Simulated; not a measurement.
# Ca2TiSiAu6, PBE: a self-consistent calculation at fixed positions

Program: an electronic-structure code (development build), plane waves with its own PAW datasets. The cell is a known structure type with other elements put in, at an estimated volume. It was generated, and needn't be a real material.

## Input

Lengths are in Å, energies in eV and positions fractional. Keys for the starting density, mixing and convergence are left out.

```yaml
crystal:
  lattice:
    - [0.0, 4.357137, 4.357137]
    - [4.357137, 0.0, 4.357137]
    - [4.357137, 4.357137, 0.0]
  atoms:
    - { symbol: Ca, position: [0.25, 0.25, 0.25] }
    - { symbol: Ca, position: [0.75, 0.75, 0.75] }
    - { symbol: Ti, position: [0.5, 0.5, 0.5] }
    - { symbol: Si, position: [0.0, 0.0, 0.0] }
    - { symbol: Au, position: [0.7628, 0.2372, 0.2372] }
    - { symbol: Au, position: [0.2372, 0.7628, 0.2372] }
    - { symbol: Au, position: [0.2372, 0.7628, 0.7628] }
    - { symbol: Au, position: [0.7628, 0.2372, 0.7628] }
    - { symbol: Au, position: [0.2372, 0.2372, 0.7628] }
    - { symbol: Au, position: [0.7628, 0.7628, 0.2372] }
kpoints:
  mp_grid: { grid: [4, 4, 4], shift: [0.0, 0.0, 0.0] }
magnetization:
  spin_polarized: false
scf:
  occupations: { method: fermi_dirac }
  lower_state_search: "off"
hamiltonian:
  pseudopotentials: { kind: paw }
  xc: pbe
basis:
  ecutwfc: 420
```

## Result

- Free energy: -85657.0628 eV per cell, -8565.7063 eV per atom (its zero depends on the PAW datasets)
- Energy extrapolated to zero smearing: -85656.9695 eV per cell
- Valence electrons: 150
- k-points at the start of the run: 8
- Spin: not polarised

Electrons near each atom are the smooth valence density's integral over a sphere (radii in Å: Ca 1.40, Ti 1.40, Si 1.40, Au 1.40). The spheres may overlap, only waves up to 11 Å⁻¹ are summed, and the values aren't ionic charges.

| Atom | Electrons |
|---|---|
| Ca 1 | 8.57 |
| Ca 2 | 8.57 |
| Ti 3 | 12.55 |
| Si 4 | 7.55 |
| Au 5 | 18.40 |
| Au 6 | 18.40 |
| Au 7 | 18.40 |
| Au 8 | 18.40 |
| Au 9 | 18.40 |
| Au 10 | 18.40 |

Long-wave Fourier components of the smooth valence density, as its integral over the cell times exp(-iG·r), in electrons:

| h k l | d, Å | Re | Im |
|---|---|---|---|
| 0 0 1 | 5.031 | 0.30 | 0.00 |
| 0 1 0 | 5.031 | 0.30 | 0.00 |
| 1 0 0 | 5.031 | 0.30 | 0.00 |
| 1 1 1 | 5.031 | 0.30 | 0.00 |
| 0 1 1 | 4.357 | 27.2 | 0.00 |
| 1 0 1 | 4.357 | 27.2 | 0.00 |
| 1 1 0 | 4.357 | 27.2 | 0.00 |
| 0 1 -1 | 3.081 | -3.17 | 0.00 |
| 1 0 -1 | 3.081 | -3.17 | 0.00 |
| 1 1 2 | 3.081 | -3.17 | 0.00 |
| 1 2 1 | 3.081 | -3.17 | 0.00 |
| 1 -1 0 | 3.081 | -3.17 | 0.00 |
| 2 1 1 | 3.081 | -3.17 | 0.00 |
| 1 1 -1 | 2.627 | -7.39 | 0.00 |

This state isn't known to be the ground state.
